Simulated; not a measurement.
# Sn4Hf4, r2SCAN: a self-consistent calculation at fixed positions

Program: an electronic-structure code (development build), plane waves with its own PAW datasets. The cell is strained, with displaced atoms. It was generated, and needn't be a real material.

## Input

Lengths are in Å, energies in eV and positions fractional. Keys for the starting density, mixing and convergence are left out.

```yaml
crystal:
  lattice:
    - [5.819402, 0.051895, 0.012898]
    - [0.051895, 5.716571, 0.066433]
    - [0.012898, 0.066433, 5.792292]
  atoms:
    - { symbol: Sn, position: [0.843771, 0.845152, 0.861714] }
    - { symbol: Sn, position: [0.640453, 0.166578, 0.352511] }
    - { symbol: Sn, position: [0.344135, 0.653765, 0.160663] }
    - { symbol: Sn, position: [0.14923, 0.336854, 0.656066] }
    - { symbol: Hf, position: [0.152779, 0.174706, 0.149433] }
    - { symbol: Hf, position: [0.336452, 0.836935, 0.64225] }
    - { symbol: Hf, position: [0.646932, 0.353775, 0.841809] }
    - { symbol: Hf, position: [0.850667, 0.655007, 0.351404] }
kpoints:
  mp_grid: { grid: [3, 3, 3], shift: [0.0, 0.5, 0.0] }
magnetization:
  spin_polarized: false
scf:
  occupations: { method: gaussian, width: 0.0476 }
  lower_state_search: "off"
hamiltonian:
  pseudopotentials: { kind: paw }
  xc: r2scan
basis:
  ecutwfc: 500
```

## Result

- Free energy: -87088.4581 eV per cell, -10886.0573 eV per atom (its zero depends on the PAW datasets)
- Energy extrapolated to zero smearing: -87088.4521 eV per cell
- Valence electrons: 160
- k-points at the start of the run: 14
- Spin: not polarised

Electrons near each atom are the smooth valence density's integral over a sphere (radii in Å: Sn 1.40, Hf 1.40). The spheres may overlap, only waves up to 11 Å⁻¹ are summed, and the values aren't ionic charges.

| Atom | Electrons |
|---|---|
| Sn 1 | 12.33 |
| Sn 2 | 12.34 |
| Sn 3 | 12.37 |
| Sn 4 | 12.39 |
| Hf 5 | 23.78 |
| Hf 6 | 23.77 |
| Hf 7 | 23.78 |
| Hf 8 | 23.78 |

Long-wave Fourier components of the smooth valence density, as the integral over the cell of the density times exp(-iG·r), in electrons:

| h k l | d, Å | Re | Im |
|---|---|---|---|
| 1 0 0 | 5.819 | 0.49 | -2.01 |
| 0 0 1 | 5.791 | -1.73 | -0.46 |
| 0 1 0 | 5.715 | -4.73 | -0.93 |
| 0 1 1 | 4.115 | -0.83 | -20.3 |
| 1 1 0 | 4.114 | -0.32 | -17.4 |
| 1 0 1 | 4.113 | -0.02 | -17.6 |
| 1 0 -1 | 4.096 | 1.59 | 19.5 |
| 1 -1 0 | 4.041 | 1.47 | -18.9 |
| 0 1 -1 | 4.022 | -0.35 | -21.0 |
| 1 1 1 | 3.385 | 17.6 | 25.2 |
| 1 -1 -1 | 3.335 | 21.4 | 21.7 |
| 1 1 -1 | 3.324 | 14.8 | -22.9 |
| 1 -1 1 | 3.293 | 25.1 | -15.7 |
| 2 0 0 | 2.909 | -33.3 | -1.79 |

This state isn't known to be the ground state.
